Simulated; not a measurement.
# Sc4C2S2, r2SCAN: a self-consistent calculation at fixed positions

Program: an electronic-structure code (development build), plane waves with its own PAW datasets. The cell is a known structure type with other elements put in, then strained and with its atoms displaced. It was generated, and needn't be a real material.

## Input

Lengths are in Å, energies in eV and positions fractional. Keys for the starting density, mixing and convergence are left out.

```yaml
crystal:
  lattice:
    - [1.703115, 2.948783, -9.0e-06]
    - [-1.70208, 2.948185, 0.000472]
    - [-0.001713, 0.000953, 12.138628]
  atoms:
    - { symbol: Sc, position: [0.380415, 0.358287, 0.085057] }
    - { symbol: Sc, position: [0.731333, 0.670527, 0.567129] }
    - { symbol: Sc, position: [0.359504, 0.331726, 0.401381] }
    - { symbol: Sc, position: [0.649536, 0.679529, 0.903484] }
    - { symbol: C, position: [0.988689, 0.929226, 0.999495] }
    - { symbol: C, position: [0.023814, 0.982386, 0.493312] }
    - { symbol: S, position: [0.669805, 0.700005, 0.234534] }
    - { symbol: S, position: [0.293333, 0.331719, 0.786225] }
kpoints:
  mp_grid: { grid: [6, 6, 2], shift: [0.0, 0.0, 0.5] }
magnetization:
  spin_polarized: false
scf:
  occupations: { method: fermi_dirac }
  lower_state_search: "off"
hamiltonian:
  pseudopotentials: { kind: paw }
  xc: r2scan
basis:
  ecutwfc: 500
```

## Result

- Free energy: -10885.8928 eV per cell, -1360.7366 eV per atom (its zero depends on the PAW datasets)
- Energy extrapolated to zero smearing: -10885.8558 eV per cell
- Valence electrons: 64
- k-points at the start of the run: 36
- Spin: not polarised

Electrons near each atom are the smooth valence density's integral over a sphere (radii in Å: Sc 1.40, C 1.06, S 1.32). The spheres may overlap, only waves up to 11 Å⁻¹ are summed, and the values aren't ionic charges.

| Atom | Electrons |
|---|---|
| Sc 1 | 10.04 |
| Sc 2 | 9.97 |
| Sc 3 | 9.81 |
| Sc 4 | 10.13 |
| C 5 | 3.97 |
| C 6 | 4.03 |
| S 7 | 5.43 |
| S 8 | 5.51 |

Long-wave Fourier components of the smooth valence density, as its integral over the cell times exp(-iG·r), in electrons:

| h k l | d, Å | Re | Im |
|---|---|---|---|
| 0 0 1 | 12.139 | 1.45 | -1.43 |
| 0 0 2 | 6.069 | 14.9 | 4.02 |
| 0 0 3 | 4.046 | -6.02 | 0.05 |
| 0 0 4 | 3.035 | -4.48 | -4.37 |
| 1 0 0 | 2.949 | -9.89 | 1.74 |
| 1 1 0 | 2.949 | -9.65 | 4.12 |
| 0 1 0 | 2.948 | -9.95 | 2.45 |
| 1 0 -1 | 2.866 | 2.39 | -3.64 |
| 1 0 1 | 2.866 | -8.95 | 1.61 |
| 0 1 1 | 2.865 | -7.32 | 0.90 |
| 1 1 1 | 2.865 | 10.1 | -1.31 |
| 1 1 -1 | 2.865 | -4.74 | 3.26 |
| 0 1 -1 | 2.865 | 5.41 | -0.03 |
| 1 0 -2 | 2.653 | -0.86 | 4.27 |

This state isn't known to be the ground state.
